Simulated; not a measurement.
# Be2Li2P2Pt2Fe2As2S4, a composed functional +U: a self-consistent calculation at fixed positions

Program: an electronic-structure code (development build), plane waves with its own PAW datasets. The cell is a stack of two films. It was generated, and needn't be a real material.

## Input

Lengths are in Å, energies in eV and positions fractional. Keys for the starting density, mixing and convergence are left out.

```yaml
crystal:
  lattice:
    - [5.968325, -0.008106, 0.013055]
    - [-0.005028, 3.69658, -0.002319]
    - [0.027184, -0.007784, 12.431829]
  atoms:
    - { symbol: Be, position: [0.582148, 0.952149, 0.211871] }
    - { symbol: Be, position: [0.535424, 0.44767, 0.073921] }
    - { symbol: Li, position: [0.238114, 0.432868, 0.219906] }
    - { symbol: Li, position: [0.882404, 0.947283, 0.094949] }
    - { symbol: P, position: [0.781409, 0.468741, 0.223757] }
    - { symbol: P, position: [0.337572, 0.918174, 0.092537] }
    - { symbol: Pt, position: [0.771276, 0.944463, 0.764584] }
    - { symbol: Pt, position: [0.255039, 0.460896, 0.94434] }
    - { symbol: Fe, position: [0.799892, 0.546771, 0.465458] }
    - { symbol: Fe, position: [0.260626, 0.391751, 0.588574] }
    - { symbol: As, position: [0.190309, 0.88757, 0.820022] }
    - { symbol: As, position: [0.632703, 0.397493, 0.855227] }
    - { symbol: S, position: [0.404686, 0.433594, 0.440227] }
    - { symbol: S, position: [0.903035, 0.380918, 0.63993] }
    - { symbol: S, position: [0.385633, 0.887401, 0.674822] }
    - { symbol: S, position: [0.858787, 0.967812, 0.370675] }
kpoints:
  mp_grid: { grid: [3, 5, 2], shift: [0.0, 0.0, 0.5] }
magnetization:
  spin_polarized: false
scf:
  occupations: { method: fermi_dirac, width: 0.0662 }
  lower_state_search: "off"
hamiltonian:
  pseudopotentials: { kind: paw }
  xc: { exchange: r2scan, correlation: pbe }
  hubbard:
    projectors: all-electron-ortho-atomic
    sites: [{ species: Fe, l: d, u_eff: 1.07 }]
basis:
  ecutwfc: 500
```

## Result

- Free energy: -49504.9828 eV per cell, -3094.0614 eV per atom (its zero depends on the PAW datasets)
- Energy extrapolated to zero smearing: -49504.9220 eV per cell
- Valence electrons: 142
- k-points at the start of the run: 15
- Spin: not polarised

Electrons near each atom are the smooth valence density's integral over a sphere (radii in Å: Be 1.31, Li 1.40, P 1.39, Pt 1.40, Fe 1.40, As 1.40, S 1.32). The spheres may overlap, only waves up to 11 Å⁻¹ are summed, and the values aren't ionic charges.

| Atom | Electrons |
|---|---|
| Be 1 | 2.14 |
| Be 2 | 2.11 |
| Li 3 | 2.67 |
| Li 4 | 2.74 |
| P 5 | 4.63 |
| P 6 | 4.85 |
| Pt 7 | 17.32 |
| Pt 8 | 17.20 |
| Fe 9 | 15.85 |
| Fe 10 | 16.14 |
| As 11 | 14.50 |
| As 12 | 14.50 |
| S 13 | 5.43 |
| S 14 | 5.53 |
| S 15 | 5.62 |
| S 16 | 5.57 |

Eigenvalues of the Hubbard occupation matrices (for one spin):

- Fe 9 3d: 0.35 0.45 0.71 0.92 0.96
- Fe 10 3d: 0.36 0.40 0.80 0.92 0.93

Long-wave Fourier components of the smooth valence density, as its integral over the cell times exp(-iG·r), in electrons:

| h k l | d, Å | Re | Im |
|---|---|---|---|
| 0 0 1 | 12.432 | -1.23 | 41.8 |
| 0 0 2 | 6.216 | 0.06 | 18.9 |
| 1 0 0 | 5.968 | -1.46 | -1.91 |
| 1 0 1 | 5.390 | -0.33 | -16.4 |
| 1 0 -1 | 5.371 | -15.1 | -12.0 |
| 1 0 2 | 4.314 | -14.5 | -17.5 |
| 1 0 -2 | 4.296 | 10.9 | -14.5 |
| 0 0 3 | 4.144 | -24.2 | 0.05 |
| 0 1 0 | 3.697 | -22.8 | -2.78 |
| 0 1 -1 | 3.544 | 10.5 | -4.04 |
| 0 1 1 | 3.542 | 11.0 | 8.14 |
| 1 0 3 | 3.411 | 34.7 | -21.0 |
| 1 0 -3 | 3.397 | -31.3 | -9.71 |
| 0 1 -2 | 3.179 | -29.8 | -4.97 |

This state isn't known to be the ground state.
